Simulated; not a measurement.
# Ti2Ni4Se8, r2SCAN +U: a self-consistent calculation at fixed positions

Program: an electronic-structure code (development build), plane waves with its own PAW datasets. The cell is a known structure type with other elements put in, at an estimated volume. It was generated, and needn't be a real material.

## Input

Lengths are in Å, energies in eV and positions fractional. Keys for the starting density, mixing and convergence are left out.

```yaml
crystal:
  lattice:
    - [0.0, 5.21091339, 5.21091339]
    - [5.21091339, 0.0, 5.21091339]
    - [5.21091339, 5.21091339, 0.0]
  atoms:
    - { symbol: Ti, position: [0.0, 0.0, 0.0] }
    - { symbol: Ti, position: [0.25, 0.25, 0.25] }
    - { symbol: Ni, position: [0.625, 0.625, 0.625] }
    - { symbol: Ni, position: [0.125, 0.625, 0.625] }
    - { symbol: Ni, position: [0.625, 0.625, 0.125] }
    - { symbol: Ni, position: [0.625, 0.125, 0.625] }
    - { symbol: Se, position: [0.3849, 0.3849, 0.3849] }
    - { symbol: Se, position: [0.4047, 0.8651, 0.8651] }
    - { symbol: Se, position: [0.3849, 0.3849, 0.8453] }
    - { symbol: Se, position: [0.8651, 0.4047, 0.8651] }
    - { symbol: Se, position: [0.8453, 0.3849, 0.3849] }
    - { symbol: Se, position: [0.8651, 0.8651, 0.8651] }
    - { symbol: Se, position: [0.3849, 0.8453, 0.3849] }
    - { symbol: Se, position: [0.8651, 0.8651, 0.4047] }
kpoints:
  mp_grid: { grid: [3, 3, 3], shift: [0.0, 0.0, 0.0] }
magnetization:
  spin_polarized: false
scf:
  occupations: { method: fermi_dirac }
  lower_state_search: "off"
hamiltonian:
  pseudopotentials: { kind: paw }
  xc: r2scan
  hubbard:
    projectors: all-electron-ortho-atomic
    sites: [{ species: Ti, l: d, u_eff: 5.76 }]
basis:
  ecutwfc: 500
```

## Result

- Free energy: -72211.7162 eV per cell, -5157.9797 eV per atom (its zero depends on the PAW datasets)
- Energy extrapolated to zero smearing: -72211.4778 eV per cell
- Valence electrons: 224
- k-points at the start of the run: 4
- Spin: not polarised

Electrons near each atom are the smooth valence density's integral over a sphere (radii in Å: Ti 1.40, Ni 1.38, Se 1.40). The spheres may overlap, only waves up to 11 Å⁻¹ are summed, and the values aren't ionic charges.

| Atom | Electrons |
|---|---|
| Ti 1 | 10.93 |
| Ti 2 | 10.93 |
| Ni 3 | 17.55 |
| Ni 4 | 17.55 |
| Ni 5 | 17.55 |
| Ni 6 | 17.55 |
| Se 7 | 15.14 |
| Se 8 | 15.14 |
| Se 9 | 15.14 |
| Se 10 | 15.14 |
| Se 11 | 15.14 |
| Se 12 | 15.14 |
| Se 13 | 15.14 |
| Se 14 | 15.14 |

Eigenvalues of the Hubbard occupation matrices (for one spin):

- Ti 1 3d: 0.09 0.09 0.34 0.34 0.34
- Ti 2 3d: 0.09 0.09 0.34 0.34 0.34

Long-wave Fourier components of the smooth valence density, as its integral over the cell times exp(-iG·r), in electrons:

| h k l | d, Å | Re | Im |
|---|---|---|---|
| 0 0 1 | 6.017 | -20.9 | 20.9 |
| 0 1 0 | 6.017 | -20.9 | 20.9 |
| 1 0 0 | 6.017 | -20.9 | 20.9 |
| 1 1 1 | 6.017 | -20.9 | -20.9 |
| 0 1 -1 | 3.685 | 17.8 | 0.00 |
| 1 0 -1 | 3.685 | 17.8 | 0.00 |
| 1 1 2 | 3.685 | 17.8 | 0.00 |
| 1 2 1 | 3.685 | 17.8 | 0.00 |
| 1 -1 0 | 3.685 | 17.8 | 0.00 |
| 2 1 1 | 3.685 | 17.8 | 0.00 |
| 0 1 2 | 3.142 | 25.1 | 25.1 |
| 0 2 1 | 3.142 | 25.1 | 25.1 |
| 1 0 2 | 3.142 | 25.1 | 25.1 |
| 1 1 -1 | 3.142 | 25.1 | -25.1 |

This state isn't known to be the ground state.
